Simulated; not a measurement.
# O7Li2P2, r2SCAN: a self-consistent calculation at fixed positions

Program: an electronic-structure code (development build), plane waves with its own PAW datasets. The cell is a known structure type with other elements put in, at an estimated volume. It was generated, and needn't be a real material.

## Input

Lengths are in Å, energies in eV and positions fractional. Keys for the starting density, mixing and convergence are left out.

```yaml
crystal:
  lattice:
    - [3.139478, 4.005374, 0.0]
    - [3.139478, -4.005374, 0.0]
    - [1.061502, 0.0, -4.232258]
  atoms:
    - { symbol: O, position: [0.0, 0.0, 0.0] }
    - { symbol: O, position: [0.388, 0.078, 0.29] }
    - { symbol: O, position: [0.922, 0.612, 0.71] }
    - { symbol: O, position: [0.612, 0.922, 0.71] }
    - { symbol: O, position: [0.078, 0.388, 0.29] }
    - { symbol: Li, position: [0.306, 0.694, 0.5] }
    - { symbol: Li, position: [0.694, 0.306, 0.5] }
    - { symbol: P, position: [0.217, 0.217, 0.105] }
    - { symbol: P, position: [0.783, 0.783, 0.895] }
    - { symbol: O, position: [0.405, 0.405, 0.778] }
    - { symbol: O, position: [0.595, 0.595, 0.222] }
kpoints:
  mp_grid: { grid: [4, 4, 4], shift: [0.5, 0.5, 0.5] }
magnetization:
  spin_polarized: false
scf:
  occupations: { method: cold, width: 0.17 }
  lower_state_search: "off"
hamiltonian:
  pseudopotentials: { kind: paw }
  xc: r2scan
basis:
  ecutwfc: 500
```

## Result

- Free energy: -5910.8738 eV per cell, -537.3522 eV per atom (its zero depends on the PAW datasets)
- Energy extrapolated to zero smearing: -5910.8682 eV per cell
- Valence electrons: 58
- k-points at the start of the run: 20
- Spin: not polarised

Electrons near each atom are the smooth valence density's integral over a sphere (radii in Å: O 0.95, Li 1.40, P 1.39). The spheres may overlap, only waves up to 11 Å⁻¹ are summed, and the values aren't ionic charges.

| Atom | Electrons |
|---|---|
| O 1 | 6.16 |
| O 2 | 5.89 |
| O 3 | 5.89 |
| O 4 | 5.89 |
| O 5 | 5.89 |
| Li 6 | 3.81 |
| Li 7 | 3.81 |
| P 8 | 9.78 |
| P 9 | 9.78 |
| O 10 | 5.75 |
| O 11 | 5.75 |

Long-wave Fourier components of the smooth valence density, as its integral over the cell times exp(-iG·r), in electrons:

| h k l | d, Å | Re | Im |
|---|---|---|---|
| 0 1 0 | 4.848 | -2.68 | 0.00 |
| 1 0 0 | 4.848 | -2.68 | 0.00 |
| 0 0 1 | 4.232 | 1.44 | 0.00 |
| 1 -1 0 | 4.005 | 9.26 | 0.00 |
| 0 1 1 | 3.547 | -2.51 | 0.00 |
| 1 0 1 | 3.547 | -2.51 | 0.00 |
| 1 1 0 | 3.045 | -9.01 | 0.00 |
| 0 1 -1 | 2.920 | 11.0 | 0.00 |
| 1 0 -1 | 2.920 | 11.0 | 0.00 |
| 1 -1 1 | 2.909 | 12.5 | 0.00 |
| 1 -1 -1 | 2.909 | 12.5 | 0.00 |
| 1 1 1 | 2.818 | -8.53 | 0.00 |
| 1 -2 0 | 2.446 | -0.74 | 0.00 |
| 2 -1 0 | 2.446 | -0.74 | 0.00 |

This state isn't known to be the ground state.
